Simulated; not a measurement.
# YCl6LiCs2, r2SCAN: a self-consistent calculation at fixed positions

Program: an electronic-structure code (development build), plane waves with its own PAW datasets. The cell matches entry 4344486 of the Crystallography Open Database, at 1.049 times its volume per atom.

## Input

Lengths are in Å, energies in eV and positions fractional. Keys for the starting density, mixing and convergence are left out.

```yaml
crystal:
  lattice:
    - [0.0, 5.32759, 5.32759]
    - [5.32759, 0.0, 5.32759]
    - [5.32759, 5.32759, 0.0]
  atoms:
    - { symbol: "Y", position: [0.0, 0.0, 0.0] }
    - { symbol: Cl, position: [0.74954, 0.25046, 0.25046] }
    - { symbol: Cl, position: [0.25046, 0.74954, 0.25046] }
    - { symbol: Cl, position: [0.25046, 0.74954, 0.74954] }
    - { symbol: Cl, position: [0.74954, 0.25046, 0.74954] }
    - { symbol: Cl, position: [0.25046, 0.25046, 0.74954] }
    - { symbol: Cl, position: [0.74954, 0.74954, 0.25046] }
    - { symbol: Li, position: [0.5, 0.5, 0.5] }
    - { symbol: Cs, position: [0.25, 0.25, 0.25] }
    - { symbol: Cs, position: [0.75, 0.75, 0.75] }
kpoints:
  mp_grid: { grid: [3, 3, 3], shift: [0.0, 0.0, 0.0] }
magnetization:
  spin_polarized: false
scf:
  occupations: { method: cold, width: 0.0822 }
  lower_state_search: "off"
hamiltonian:
  pseudopotentials: { kind: paw }
  xc: r2scan
basis:
  ecutwfc: 500
```

## Result

- Free energy: -21962.4139 eV per cell, -2196.2414 eV per atom (its zero depends on the PAW datasets)
- Energy extrapolated to zero smearing: -21962.4139 eV per cell
- Valence electrons: 74
- k-points at the start of the run: 4
- Spin: not polarised

Electrons near each atom are the smooth valence density's integral over a sphere (radii in Å: Y 1.40, Cl 1.28, Li 1.40, Cs 1.40). The spheres may overlap, only waves up to 11 Å⁻¹ are summed, and the values aren't ionic charges.

| Atom | Electrons |
|---|---|
| Y 1 | 8.73 |
| Cl 2 | 6.25 |
| Cl 3 | 6.25 |
| Cl 4 | 6.25 |
| Cl 5 | 6.25 |
| Cl 6 | 6.25 |
| Cl 7 | 6.25 |
| Li 8 | 2.44 |
| Cs 9 | 6.67 |
| Cs 10 | 6.67 |

Long-wave Fourier components of the smooth valence density, as its integral over the cell times exp(-iG·r), in electrons:

| h k l | d, Å | Re | Im |
|---|---|---|---|
| 0 0 1 | 6.152 | 6.11 | 0.00 |
| 0 1 0 | 6.152 | 6.11 | 0.00 |
| 1 0 0 | 6.152 | 6.11 | 0.00 |
| 1 1 1 | 6.152 | 6.11 | 0.00 |
| 0 1 1 | 5.328 | 9.71 | 0.00 |
| 1 0 1 | 5.328 | 9.71 | 0.00 |
| 1 1 0 | 5.328 | 9.71 | 0.00 |
| 1 2 1 | 3.767 | 7.78 | 0.00 |
| 2 1 1 | 3.767 | 7.78 | 0.00 |
| 0 1 -1 | 3.767 | 7.78 | 0.00 |
| 1 0 -1 | 3.767 | 7.78 | 0.00 |
| 1 1 2 | 3.767 | 7.78 | 0.00 |
| 1 -1 0 | 3.767 | 7.78 | 0.00 |
| 0 1 2 | 3.213 | 3.74 | 0.00 |

This state isn't known to be the ground state.
